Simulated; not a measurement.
# S4Cu2Sc2, a composed functional: a self-consistent calculation at fixed positions

Program: an electronic-structure code (development build), plane waves with its own PAW datasets. The cell is strained, with displaced atoms. It was generated, and needn't be a real material.

## Input

Lengths are in Å, energies in eV and positions fractional. Keys for the starting density, mixing and convergence are left out.

```yaml
crystal:
  lattice:
    - [5.71511, 2.842503, -0.003841]
    - [-2.145942, 3.259763, -0.05724]
    - [1.828196, 2.968351, 6.139291]
  atoms:
    - { symbol: S, position: [0.297836, 0.619686, 0.762216] }
    - { symbol: S, position: [0.788638, 0.131904, 0.759119] }
    - { symbol: S, position: [0.209755, 0.875856, 0.233746] }
    - { symbol: S, position: [0.695777, 0.348089, 0.261039] }
    - { symbol: Cu, position: [0.443482, 0.827512, 0.402856] }
    - { symbol: Cu, position: [0.987241, 0.315569, 0.407289] }
    - { symbol: Sc, position: [0.031518, 0.034383, 0.968702] }
    - { symbol: Sc, position: [0.497058, 0.491698, 0.002023] }
kpoints:
  mp_grid: { grid: [2, 3, 2], shift: [0, 0, 0] }
magnetization:
  spin_polarized: false
scf:
  occupations: { method: gaussian, width: 0.031 }
hamiltonian:
  pseudopotentials: { kind: paw }
  xc:
    exchange: pbe
    correlation: pbe
    exx: { coeff: 0.46, omega: 0.261 }
basis:
  ecutwfc: 420
```

## Result

The hybrid ran on the mesh above. Its free energy and density were then corrected to a 3×5×3 mesh, by adding the change that a PBE run showed between the two meshes.

- Free energy: -21143.2296 eV per cell, -2642.9037 eV per atom (its zero depends on the PAW datasets)
- Valence electrons: 84
- k-points at the start of the run: 8
- Spin: not polarised

Electrons near each atom are the smooth valence density's integral over a sphere (radii in Å: S 1.32, Cu 1.40, Sc 1.40). The spheres may overlap, only waves up to 11 Å⁻¹ are summed, and the values aren't ionic charges.

| Atom | Electrons |
|---|---|
| S 1 | 5.54 |
| S 2 | 5.49 |
| S 3 | 5.60 |
| S 4 | 5.48 |
| Cu 5 | 18.82 |
| Cu 6 | 18.73 |
| Sc 7 | 9.36 |
| Sc 8 | 9.37 |

Long-wave Fourier components of the smooth valence density, as the integral over the cell of the density times exp(-iG·r), in electrons:

| h k l | d, Å | Re | Im |
|---|---|---|---|
| 0 0 1 | 6.168 | -10.2 | -18.0 |
| 1 0 0 | 5.645 | 0.16 | -6.54 |
| 1 0 1 | 5.628 | -3.82 | 2.83 |
| 0 1 0 | 3.727 | 1.16 | -3.11 |
| 0 1 1 | 3.664 | -0.63 | -0.74 |
| 1 -1 0 | 3.497 | -12.1 | 24.1 |
| 1 0 -1 | 3.455 | 1.13 | -0.09 |
| 1 0 2 | 3.443 | 4.42 | 0.15 |
| 2 0 1 | 3.168 | -8.75 | -25.8 |
| 1 1 1 | 3.141 | -2.59 | 26.6 |
| 0 0 2 | 3.084 | 12.1 | 30.4 |
| 1 -1 1 | 3.075 | 30.3 | -7.19 |
| 1 -1 -1 | 3.010 | 23.3 | -30.1 |
| 0 1 -1 | 2.862 | -0.85 | -0.68 |

This state isn't known to be the ground state.
